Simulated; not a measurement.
# Na4Zr2Se6S, r2SCAN: a self-consistent calculation at fixed positions

Program: an electronic-structure code (development build), plane waves with its own PAW datasets. The cell is a crystal's, with a point defect. It was generated, and needn't be a real material.

## Input

Lengths are in Å, energies in eV and positions fractional. Keys for the starting density, mixing and convergence are left out.

```yaml
crystal:
  lattice:
    - [6.917938, 0.01925, 0.039763]
    - [3.442277, -6.03218, 0.038464]
    - [2.29805, 0.027762, -6.854134]
  atoms:
    - { symbol: Na, position: [0.00763, 0.991545, 0.01006] }
    - { symbol: Na, position: [0.128408, 0.680421, 0.508471] }
    - { symbol: Na, position: [0.840812, 0.333901, 0.528795] }
    - { symbol: Zr, position: [0.663658, 0.678255, 0.009615] }
    - { symbol: Zr, position: [0.325818, 0.310264, 0.001583] }
    - { symbol: Na, position: [0.501511, 0.017949, 0.501292] }
    - { symbol: Se, position: [0.902765, 0.625591, 0.22434] }
    - { symbol: Se, position: [0.439039, 0.639859, 0.794771] }
    - { symbol: Se, position: [0.100499, 0.335961, 0.776976] }
    - { symbol: Se, position: [0.538201, 0.385166, 0.220225] }
    - { symbol: Se, position: [0.290827, 0.985325, 0.247293] }
    - { symbol: Se, position: [0.710148, 0.976401, 0.772319] }
    - { symbol: S, position: [0.903117, 0.970877, 0.325756] }
kpoints:
  mp_grid: { grid: [3, 3, 3], shift: [0.5, 0.0, 0.0] }
magnetization:
  spin_polarized: false
scf:
  occupations: { method: fermi_dirac }
  lower_state_search: "off"
hamiltonian:
  pseudopotentials: { kind: paw }
  xc: r2scan
basis:
  ecutwfc: 500
```

## Result

- Free energy: -48133.0738 eV per cell, -3702.5441 eV per atom (its zero depends on the PAW datasets)
- Energy extrapolated to zero smearing: -48132.9780 eV per cell
- Valence electrons: 162
- k-points at the start of the run: 14
- Spin: not polarised

Electrons near each atom are the smooth valence density's integral over a sphere (radii in Å: Na 1.40, Zr 1.40, Se 1.40, S 1.32). The spheres may overlap, only waves up to 11 Å⁻¹ are summed, and the values aren't ionic charges.

| Atom | Electrons |
|---|---|
| Na 1 | 8.61 |
| Na 2 | 8.44 |
| Na 3 | 8.27 |
| Zr 4 | 10.05 |
| Zr 5 | 9.87 |
| Na 6 | 8.40 |
| Se 7 | 15.22 |
| Se 8 | 15.14 |
| Se 9 | 15.21 |
| Se 10 | 15.11 |
| Se 11 | 15.15 |
| Se 12 | 15.21 |
| S 13 | 5.39 |

Long-wave Fourier components of the smooth valence density, as its integral over the cell times exp(-iG·r), in electrons:

| h k l | d, Å | Re | Im |
|---|---|---|---|
| 0 0 1 | 6.867 | 15.5 | -4.22 |
| 0 1 0 | 6.042 | -3.30 | 3.42 |
| 1 0 0 | 5.781 | -6.54 | 0.97 |
| 1 1 0 | 5.765 | -11.1 | -0.06 |
| 1 0 1 | 5.190 | -8.04 | -3.79 |
| 1 1 1 | 5.157 | -4.93 | -8.13 |
| 0 1 -1 | 4.550 | -9.65 | 2.11 |
| 0 1 1 | 4.522 | -3.13 | 0.61 |
| 1 1 -1 | 3.923 | 1.42 | 1.43 |
| 1 0 -1 | 3.919 | -4.76 | -0.48 |
| 1 -1 0 | 3.439 | 6.97 | 0.39 |
| 0 0 2 | 3.434 | -27.8 | 2.52 |
| 1 2 0 | 3.429 | -4.24 | 7.05 |
| 2 1 1 | 3.407 | -7.87 | -2.12 |

This state isn't known to be the ground state.
